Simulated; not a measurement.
# Ba4I4F4, a composed functional: a self-consistent calculation at fixed positions

Program: an electronic-structure code (development build), plane waves with its own PAW datasets. The cell is strained, with displaced atoms. It was generated, and needn't be a real material.

## Input

Lengths are in Å, energies in eV and positions fractional. Keys for the starting density, mixing and convergence are left out.

```yaml
crystal:
  lattice:
    - [4.722638, 0.119, -8.102812]
    - [0.010238, 4.704405, -0.063574]
    - [4.762711, -0.098523, 8.126236]
  atoms:
    - { symbol: Ba, position: [0.032888, 0.243634, 0.193374] }
    - { symbol: Ba, position: [0.543846, 0.256568, 0.713588] }
    - { symbol: Ba, position: [0.448703, 0.766019, 0.277249] }
    - { symbol: Ba, position: [0.954782, 0.74423, 0.788963] }
    - { symbol: I, position: [0.294661, 0.2454, 0.944232] }
    - { symbol: I, position: [0.807024, 0.244845, 0.453008] }
    - { symbol: I, position: [0.199656, 0.754687, 0.548512] }
    - { symbol: I, position: [0.700872, 0.743526, 0.053195] }
    - { symbol: F, position: [0.371896, 0.250932, 0.371184] }
    - { symbol: F, position: [0.875838, 0.251755, 0.869561] }
    - { symbol: F, position: [0.119488, 0.744052, 0.13152] }
    - { symbol: F, position: [0.623891, 0.749479, 0.629449] }
kpoints:
  mp_grid: { grid: [3, 4, 3], shift: [0.5, 0.0, 0.0] }
magnetization:
  spin_polarized: false
scf:
  occupations: { method: fermi_dirac }
  lower_state_search: "off"
hamiltonian:
  pseudopotentials: { kind: paw }
  xc: { exchange: rpbe, correlation: pbe }
basis:
  ecutwfc: 420
```

## Result

- Free energy: -57189.8078 eV per cell, -4765.8173 eV per atom (its zero depends on the PAW datasets)
- Energy extrapolated to zero smearing: -57189.8078 eV per cell
- Valence electrons: 136
- k-points at the start of the run: 19
- Spin: not polarised

Electrons near each atom are the smooth valence density's integral over a sphere (radii in Å: Ba 1.40, I 1.40, F 0.96). The spheres may overlap, only waves up to 11 Å⁻¹ are summed, and the values aren't ionic charges.

| Atom | Electrons |
|---|---|
| Ba 1 | 7.34 |
| Ba 2 | 7.32 |
| Ba 3 | 7.32 |
| Ba 4 | 7.33 |
| I 5 | 15.16 |
| I 6 | 15.15 |
| I 7 | 15.16 |
| I 8 | 15.17 |
| F 9 | 6.70 |
| F 10 | 6.71 |
| F 11 | 6.71 |
| F 12 | 6.70 |

Long-wave Fourier components of the smooth valence density, as the integral over the cell of the density times exp(-iG·r), in electrons:

| h k l | d, Å | Re | Im |
|---|---|---|---|
| 0 0 1 | 8.207 | 0.99 | 0.55 |
| 1 0 0 | 8.171 | 1.77 | -0.09 |
| 1 0 -1 | 8.112 | 6.37 | 0.49 |
| 1 0 1 | 4.743 | -0.91 | 0.05 |
| 1 0 -2 | 4.708 | 0.13 | 0.09 |
| 0 1 0 | 4.703 | 0.67 | -0.03 |
| 2 0 -1 | 4.688 | -0.45 | -0.80 |
| 1 1 -1 | 4.117 | -24.0 | -1.11 |
| 1 1 0 | 4.107 | -0.17 | -1.86 |
| 0 0 2 | 4.103 | 20.6 | -1.44 |
| 0 1 -1 | 4.098 | -2.39 | 0.53 |
| 2 0 0 | 4.085 | -22.5 | 1.38 |
| 0 1 1 | 4.063 | 0.23 | -0.87 |
| 2 0 -2 | 4.056 | -0.50 | 1.21 |

This state isn't known to be the ground state.
